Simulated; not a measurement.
# P4K4La2, a composed functional: a self-consistent calculation at fixed positions

Program: an electronic-structure code (development build), plane waves with its own PAW datasets. The cell is a known structure type with other elements put in, at an estimated volume. It was generated, and needn't be a real material.

## Input

Lengths are in Å, energies in eV and positions fractional. Keys for the starting density, mixing and convergence are left out.

```yaml
crystal:
  lattice:
    - [6.735312, 0.0, 0.0]
    - [3.367656, -7.36486, 0.0]
    - [0.0, 0.0, -6.253083]
  atoms:
    - { symbol: P, position: [0.2822, 0.7764, 0.75] }
    - { symbol: P, position: [0.7178, 0.2236, 0.25] }
    - { symbol: P, position: [0.0586, 0.2236, 0.25] }
    - { symbol: P, position: [0.9414, 0.7764, 0.75] }
    - { symbol: K, position: [0.4194, 0.1612, 0.75] }
    - { symbol: K, position: [0.5806, 0.8388, 0.25] }
    - { symbol: La, position: [0.0, 0.0, 0.0] }
    - { symbol: La, position: [0.0, 0.0, 0.5] }
    - { symbol: K, position: [0.7118, 0.5764, 0.75] }
    - { symbol: K, position: [0.2882, 0.4236, 0.25] }
kpoints:
  mp_grid: { grid: [2, 1, 2], shift: [0, 0, 0] }
magnetization:
  spin_polarized: false
scf:
  occupations: { method: fermi_dirac }
hamiltonian:
  pseudopotentials: { kind: paw }
  xc:
    exchange: pbe
    correlation: pbe
    exx: { coeff: 0.122, omega: 0.257 }
basis:
  ecutwfc: 420
```

## Result

The hybrid ran on the mesh above. Its free energy and density were then corrected to a 3×3×3 mesh, by adding the change that a PBE run showed between the two meshes.

- Free energy: -21679.1126 eV per cell, -2167.9113 eV per atom (its zero depends on the PAW datasets)
- Valence electrons: 78
- k-points at the start of the run: 4
- Spin: not polarised

Electrons near each atom are the smooth valence density's integral over a sphere (radii in Å: P 1.39, K 1.40, La 1.40). The spheres may overlap, only waves up to 11 Å⁻¹ are summed, and the values aren't ionic charges.

| Atom | Electrons |
|---|---|
| P 1 | 4.83 |
| P 2 | 4.83 |
| P 3 | 4.83 |
| P 4 | 4.83 |
| K 5 | 7.83 |
| K 6 | 7.83 |
| La 7 | 8.74 |
| La 8 | 8.74 |
| K 9 | 7.96 |
| K 10 | 7.96 |

Long-wave Fourier components of the smooth valence density, as its integral over the cell times exp(-iG·r), in electrons:

| h k l | d, Å | Re | Im |
|---|---|---|---|
| 0 1 0 | 7.365 | 15.3 | 0.00 |
| 1 0 0 | 6.125 | 6.14 | 0.00 |
| 1 1 0 | 6.125 | 6.15 | 0.00 |
| 0 1 1 | 4.767 | -8.73 | 0.00 |
| 0 1 -1 | 4.767 | 8.73 | 0.00 |
| 1 0 1 | 4.376 | -2.41 | 0.00 |
| 1 0 -1 | 4.376 | 2.41 | 0.00 |
| 1 1 1 | 4.376 | 2.41 | 0.00 |
| 1 1 -1 | 4.376 | -2.41 | 0.00 |
| 1 2 0 | 3.968 | 16.7 | 0.00 |
| 1 -1 0 | 3.968 | 16.7 | 0.00 |
| 0 2 0 | 3.682 | 2.74 | 0.00 |
| 2 1 0 | 3.368 | 26.3 | 0.00 |
| 1 2 1 | 3.350 | -23.2 | 0.00 |

This state isn't known to be the ground state.
